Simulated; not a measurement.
# Ca6Sn2S4, r2SCAN: a self-consistent calculation at fixed positions

Program: an electronic-structure code (development build), plane waves with its own PAW datasets. The cell is a known structure type with other elements put in, then strained and with its atoms displaced. It was generated, and needn't be a real material.

## Input

Lengths are in Å, energies in eV and positions fractional. Keys for the starting density, mixing and convergence are left out.

```yaml
crystal:
  lattice:
    - [0.041523, -0.004951, 7.26664]
    - [6.614861, 0.027761, 0.038136]
    - [3.313826, 6.475117, -3.6187]
  atoms:
    - { symbol: Ca, position: [0.477415, 0.735153, 0.456739] }
    - { symbol: Ca, position: [0.023383, 0.268886, 0.539486] }
    - { symbol: Ca, position: [0.527078, 0.240279, 0.538791] }
    - { symbol: Ca, position: [0.960787, 0.807597, 0.456958] }
    - { symbol: Ca, position: [0.239442, 0.533207, 0.998653] }
    - { symbol: Ca, position: [0.745237, 0.541702, 0.020146] }
    - { symbol: Sn, position: [0.9791, 0.001442, 0.975529] }
    - { symbol: Sn, position: [0.484557, 0.989733, 0.982818] }
    - { symbol: S, position: [0.125082, 0.132879, 0.272038] }
    - { symbol: S, position: [0.847974, 0.849457, 0.695032] }
    - { symbol: S, position: [0.375875, 0.433449, 0.732292] }
    - { symbol: S, position: [0.643916, 0.588527, 0.248241] }
kpoints:
  mp_grid: { grid: [3, 3, 3], shift: [0.0, 0.0, 0.0] }
magnetization:
  spin_polarized: false
scf:
  occupations: { method: fermi_dirac, width: 0.0698 }
  lower_state_search: "off"
hamiltonian:
  pseudopotentials: { kind: paw }
  xc: r2scan
basis:
  ecutwfc: 500
```

## Result

- Free energy: -26644.1721 eV per cell, -2220.3477 eV per atom (its zero depends on the PAW datasets)
- Energy extrapolated to zero smearing: -26644.1168 eV per cell
- Valence electrons: 112
- k-points at the start of the run: 14
- Spin: not polarised

Electrons near each atom are the smooth valence density's integral over a sphere (radii in Å: Ca 1.40, Sn 1.40, S 1.32). The spheres may overlap, only waves up to 11 Å⁻¹ are summed, and the values aren't ionic charges.

| Atom | Electrons |
|---|---|
| Ca 1 | 8.48 |
| Ca 2 | 8.47 |
| Ca 3 | 8.46 |
| Ca 4 | 8.55 |
| Ca 5 | 8.40 |
| Ca 6 | 8.55 |
| Sn 7 | 12.21 |
| Sn 8 | 12.29 |
| S 9 | 5.37 |
| S 10 | 5.48 |
| S 11 | 5.41 |
| S 12 | 5.58 |

Long-wave Fourier components of the smooth valence density, as its integral over the cell times exp(-iG·r), in electrons:

| h k l | d, Å | Re | Im |
|---|---|---|---|
| 0 0 1 | 6.459 | 5.54 | 1.50 |
| 1 0 -1 | 6.337 | -2.06 | -0.54 |
| 1 0 0 | 6.329 | -0.08 | 2.45 |
| 0 1 1 | 5.908 | 11.0 | 6.97 |
| 0 1 0 | 5.867 | 7.16 | 4.98 |
| 1 1 0 | 4.920 | 1.34 | -0.42 |
| 1 -1 -1 | 4.864 | -1.20 | 0.98 |
| 1 1 1 | 3.924 | -16.6 | -1.92 |
| 1 1 -1 | 3.904 | 13.4 | -1.47 |
| 1 -1 -2 | 3.899 | -9.25 | 1.52 |
| 1 -1 0 | 3.872 | 16.4 | 2.72 |
| 1 0 -2 | 3.707 | -2.92 | -0.10 |
| 1 0 1 | 3.702 | 0.34 | -1.14 |
| 2 0 -1 | 3.633 | -5.41 | -1.66 |

This state isn't known to be the ground state.
